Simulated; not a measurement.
# S3Ta3N3, PBE: a self-consistent calculation at fixed positions

Program: an electronic-structure code (development build), plane waves with its own PAW datasets. The cell is a known structure type with other elements put in, then strained and with its atoms displaced. It was generated, and needn't be a real material.

## Input

Lengths are in Å, energies in eV and positions fractional. Keys for the starting density, mixing and convergence are left out.

```yaml
crystal:
  lattice:
    - [8.059598, -0.009938, 0.003203]
    - [-4.038406, 7.041712, 0.015625]
    - [0.00177, 0.010993, 4.520104]
  atoms:
    - { symbol: S, position: [0.025319, 0.01532, 0.502918] }
    - { symbol: Ta, position: [0.977975, 0.986059, 0.012992] }
    - { symbol: S, position: [0.382925, 0.696816, 0.493097] }
    - { symbol: S, position: [0.655289, 0.317071, 0.568083] }
    - { symbol: Ta, position: [0.343469, 0.67452, 0.004808] }
    - { symbol: Ta, position: [0.658952, 0.346174, 0.030714] }
    - { symbol: "N", position: [0.516491, 0.994979, 0.957598] }
    - { symbol: "N", position: [0.509668, 0.505478, 0.038722] }
    - { symbol: "N", position: [0.032204, 0.523049, 0.964787] }
kpoints:
  mp_grid: { grid: [3, 3, 4], shift: [0.5, 0.0, 0.5] }
magnetization:
  spin_polarized: false
scf:
  occupations: { method: fermi_dirac }
  lower_state_search: "off"
hamiltonian:
  pseudopotentials: { kind: paw }
  xc: pbe
basis:
  ecutwfc: 420
```

## Result

- Free energy: -33645.3865 eV per cell, -3738.3763 eV per atom (its zero depends on the PAW datasets)
- Energy extrapolated to zero smearing: -33645.2021 eV per cell
- Valence electrons: 72
- k-points at the start of the run: 18
- Spin: not polarised

Electrons near each atom are the smooth valence density's integral over a sphere (radii in Å: S 1.32, Ta 1.40, N 1.02). The spheres may overlap, only waves up to 11 Å⁻¹ are summed, and the values aren't ionic charges.

| Atom | Electrons |
|---|---|
| S 1 | 5.53 |
| Ta 2 | 10.92 |
| S 3 | 5.51 |
| S 4 | 5.60 |
| Ta 5 | 11.14 |
| Ta 6 | 11.12 |
| N 7 | 4.39 |
| N 8 | 4.49 |
| N 9 | 4.41 |

Long-wave Fourier components of the smooth valence density, as its integral over the cell times exp(-iG·r), in electrons:

| h k l | d, Å | Re | Im |
|---|---|---|---|
| 0 1 0 | 7.037 | -3.76 | 2.40 |
| 1 -1 0 | 7.001 | -2.92 | 0.84 |
| 1 0 0 | 6.987 | -7.62 | 1.37 |
| 0 0 1 | 4.520 | 27.0 | -0.06 |
| 1 -2 0 | 4.059 | 32.6 | 2.73 |
| 1 1 0 | 4.050 | 32.1 | -0.18 |
| 2 -1 0 | 4.030 | 31.8 | 0.65 |
| 0 1 1 | 3.812 | -4.59 | 2.97 |
| 1 0 1 | 3.800 | -3.90 | 1.53 |
| 1 -1 -1 | 3.800 | -3.37 | 3.93 |
| 0 1 -1 | 3.795 | -5.60 | 1.17 |
| 1 -1 1 | 3.794 | -3.08 | -3.05 |
| 1 0 -1 | 3.790 | -3.64 | 0.73 |
| 0 2 0 | 3.518 | 10.1 | 0.96 |

This state isn't known to be the ground state.
